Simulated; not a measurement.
# Rh4, a composed functional: a self-consistent calculation at fixed positions

Program: an electronic-structure code (development build), plane waves with its own PAW datasets. The cell is disordered. It was generated, and needn't be a real material.

## Input

Lengths are in Å, energies in eV and positions fractional. Keys for the starting density, mixing and convergence are left out.

```yaml
crystal:
  lattice:
    - [3.577816, 0.05749, -1.257802]
    - [1.605145, 3.894942, -0.194975]
    - [-0.601484, 0.162141, 3.944316]
  atoms:
    - { symbol: Rh, position: [0.276473, 0.944073, 0.104259] }
    - { symbol: Rh, position: [0.807257, 0.523354, 0.791275] }
    - { symbol: Rh, position: [0.031418, 0.797058, 0.481979] }
    - { symbol: Rh, position: [0.41213, 0.179131, 0.682921] }
kpoints:
  mp_grid: { grid: [6, 5, 5], shift: [0.5, 0.5, 0.0] }
magnetization:
  spin_polarized: false
scf:
  occupations: { method: gaussian, width: 0.0638 }
  lower_state_search: "off"
hamiltonian:
  pseudopotentials: { kind: paw }
  xc:
    exchange: { pbe: { weight: 1.0, kappa: 0.729, mu: 0.208 } }
    correlation: pbe
basis:
  ecutwfc: 420
```

## Result

- Free energy: -25567.3967 eV per cell, -6391.8492 eV per atom (its zero depends on the PAW datasets)
- Energy extrapolated to zero smearing: -25567.3921 eV per cell
- Valence electrons: 68
- k-points at the start of the run: 75
- Spin: not polarised

Electrons near each atom are the smooth valence density's integral over a sphere (radii in Å: Rh 1.40). The spheres may overlap, only waves up to 11 Å⁻¹ are summed, and the values aren't ionic charges.

| Atom | Electrons |
|---|---|
| Rh 1 | 17.24 |
| Rh 2 | 17.02 |
| Rh 3 | 17.29 |
| Rh 4 | 17.15 |

Long-wave Fourier components of the smooth valence density, as its integral over the cell times exp(-iG·r), in electrons:

| h k l | d, Å | Re | Im |
|---|---|---|---|
| 0 1 0 | 3.846 | 8.47 | 6.86 |
| 0 0 1 | 3.490 | -4.21 | 13.8 |
| 1 0 -1 | 3.187 | 4.26 | 3.50 |
| 1 1 0 | 3.081 | -7.26 | -4.73 |
| 1 0 0 | 3.062 | 3.43 | -8.37 |
| 1 1 -1 | 2.905 | 0.45 | -7.25 |
| 0 1 1 | 2.792 | 10.2 | -14.4 |
| 0 1 -1 | 2.418 | -8.29 | 7.71 |
| 1 -1 -1 | 2.163 | -13.4 | 2.06 |
| 1 2 0 | 2.045 | 3.64 | 11.3 |
| 1 -1 0 | 2.028 | -3.41 | -26.1 |
| 1 0 -2 | 1.982 | 19.2 | -13.8 |
| 1 1 1 | 1.975 | -1.66 | -22.8 |
| 0 2 0 | 1.923 | 1.65 | 0.87 |

This state isn't known to be the ground state.
